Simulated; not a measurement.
# NaBeSi3, r2SCAN: a self-consistent calculation at fixed positions

Program: an electronic-structure code (development build), plane waves with its own PAW datasets. The cell is a known structure type with other elements put in, at an estimated volume, with no exact symmetry. It was generated, and needn't be a real material.

## Input

Lengths are in Å, energies in eV and positions fractional. Keys for the starting density, mixing and convergence are left out.

```yaml
crystal:
  lattice:
    - [3.79733686, -0.01180871, -0.00356234]
    - [-0.01180871, 3.7751121, -0.02241304]
    - [-0.00356234, -0.02241304, 3.77479432]
  atoms:
    - { symbol: Na, position: [0.510161, 0.51115, 0.474909] }
    - { symbol: Be, position: [0.971872, 0.020097, 0.989735] }
    - { symbol: Si, position: [0.001046, 0.974558, 0.488752] }
    - { symbol: Si, position: [0.500034, 0.988742, 0.985985] }
    - { symbol: Si, position: [0.036562, 0.522425, 0.962519] }
kpoints:
  mp_grid: { grid: [5, 5, 5], shift: [0.5, 0.0, 0.0] }
magnetization:
  spin_polarized: false
scf:
  occupations: { method: fermi_dirac }
  lower_state_search: "off"
hamiltonian:
  pseudopotentials: { kind: paw }
  xc: r2scan
basis:
  ecutwfc: 500
```

## Result

- Free energy: -3491.2843 eV per cell, -698.2569 eV per atom (its zero depends on the PAW datasets)
- Energy extrapolated to zero smearing: -3491.2579 eV per cell
- Valence electrons: 23
- k-points at the start of the run: 63
- Spin: not polarised

Electrons near each atom are the smooth valence density's integral over a sphere (radii in Å: Na 1.40, Be 1.31, Si 1.40). The spheres may overlap, only waves up to 11 Å⁻¹ are summed, and the values aren't ionic charges.

| Atom | Electrons |
|---|---|
| Na 1 | 8.98 |
| Be 2 | 4.23 |
| Si 3 | 4.04 |
| Si 4 | 4.05 |
| Si 5 | 4.06 |

Long-wave Fourier components of the smooth valence density, as its integral over the cell times exp(-iG·r), in electrons:

| h k l | d, Å | Re | Im |
|---|---|---|---|
| 1 0 0 | 3.797 | -4.40 | 0.22 |
| 0 1 0 | 3.775 | -4.34 | 1.07 |
| 0 0 1 | 3.775 | -4.29 | -0.60 |
| 1 -1 0 | 2.686 | 6.09 | 0.24 |
| 0 1 -1 | 2.685 | 6.03 | -1.33 |
| 1 0 -1 | 2.680 | 5.89 | -1.51 |
| 1 0 1 | 2.674 | 6.09 | 0.65 |
| 1 1 0 | 2.669 | 6.14 | -0.44 |
| 0 1 1 | 2.653 | 6.09 | 0.39 |
| 1 -1 1 | 2.196 | -5.93 | -0.79 |
| 1 1 -1 | 2.189 | -5.66 | 1.73 |
| 1 -1 -1 | 2.181 | -5.85 | 1.11 |
| 1 1 1 | 2.169 | -5.86 | -0.14 |
| 2 0 0 | 1.899 | 4.95 | -0.55 |

This state isn't known to be the ground state.
